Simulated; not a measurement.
# CH4, PBE0: a self-consistent calculation at fixed positions

Program: an electronic-structure code (development build), plane waves with its own PAW datasets. The system is an isolated atom, molecule or cluster in a periodic box.

## Input

Lengths are in Å, energies in eV and positions fractional. Keys for the starting density, mixing and convergence are left out.

```yaml
crystal:
  lattice:
    - [9.361902, 0.0, 0.0]
    - [0.0, 9.461356, 0.0]
    - [0.0, 0.0, 9.237668]
  atoms:
    - { symbol: C, position: [0.520395177, 0.485299447, 0.491463947] }
    - { symbol: H, position: [0.586475874, 0.481511631, 0.580914509] }
    - { symbol: H, position: [0.567865049, 0.409177319, 0.419085491] }
    - { symbol: H, position: [0.413524126, 0.467077917, 0.516199198] }
    - { symbol: H, position: [0.532888056, 0.590822681, 0.437381609] }
kpoints:
  mp_grid: { grid: [1, 1, 1], shift: [0, 0, 0] }
magnetization:
  spin_polarized: false
scf:
  occupations: { method: fermi_dirac }
hamiltonian:
  pseudopotentials: { kind: paw }
  xc: pbe0
basis:
  ecutwfc: 420
```

## Result

- Free energy: -315.8235 eV per cell, -63.1647 eV per atom (its zero depends on the PAW datasets)
- Valence electrons: 8
- k-points at the start of the run: 1
- Spin: not polarised

Electrons near each atom are the smooth valence density's integral over a sphere (radii in Å: C 1.06, H 0.66). The spheres may overlap, only waves up to 11 Å⁻¹ are summed, and the values aren't ionic charges.

| Atom | Electrons |
|---|---|
| C 1 | 4.71 |
| H 2 | 0.95 |
| H 3 | 0.89 |
| H 4 | 0.94 |
| H 5 | 0.84 |

Long-wave Fourier components of the smooth valence density, as its integral over the cell times exp(-iG·r), in electrons:

| h k l | d, Å | Re | Im |
|---|---|---|---|
| 0 1 0 | 9.461 | -7.28 | -0.65 |
| 1 0 0 | 9.362 | -7.22 | 1.07 |
| 0 0 1 | 9.238 | -7.29 | -0.47 |
| 1 1 0 | 6.655 | 6.68 | -0.39 |
| 1 -1 0 | 6.655 | 6.48 | -1.49 |
| 0 1 1 | 6.610 | 6.64 | 0.93 |
| 0 1 -1 | 6.610 | 6.66 | 0.24 |
| 1 0 1 | 6.575 | 6.68 | -0.44 |
| 1 0 -1 | 6.575 | 6.50 | -1.38 |
| 1 1 1 | 5.400 | -6.15 | -0.09 |
| 1 1 -1 | 5.400 | -6.04 | 0.70 |
| 1 -1 1 | 5.400 | -6.00 | 0.98 |
| 1 -1 -1 | 5.400 | -5.89 | 1.61 |
| 0 2 0 | 4.731 | 5.51 | 1.11 |

This state isn't known to be the ground state.
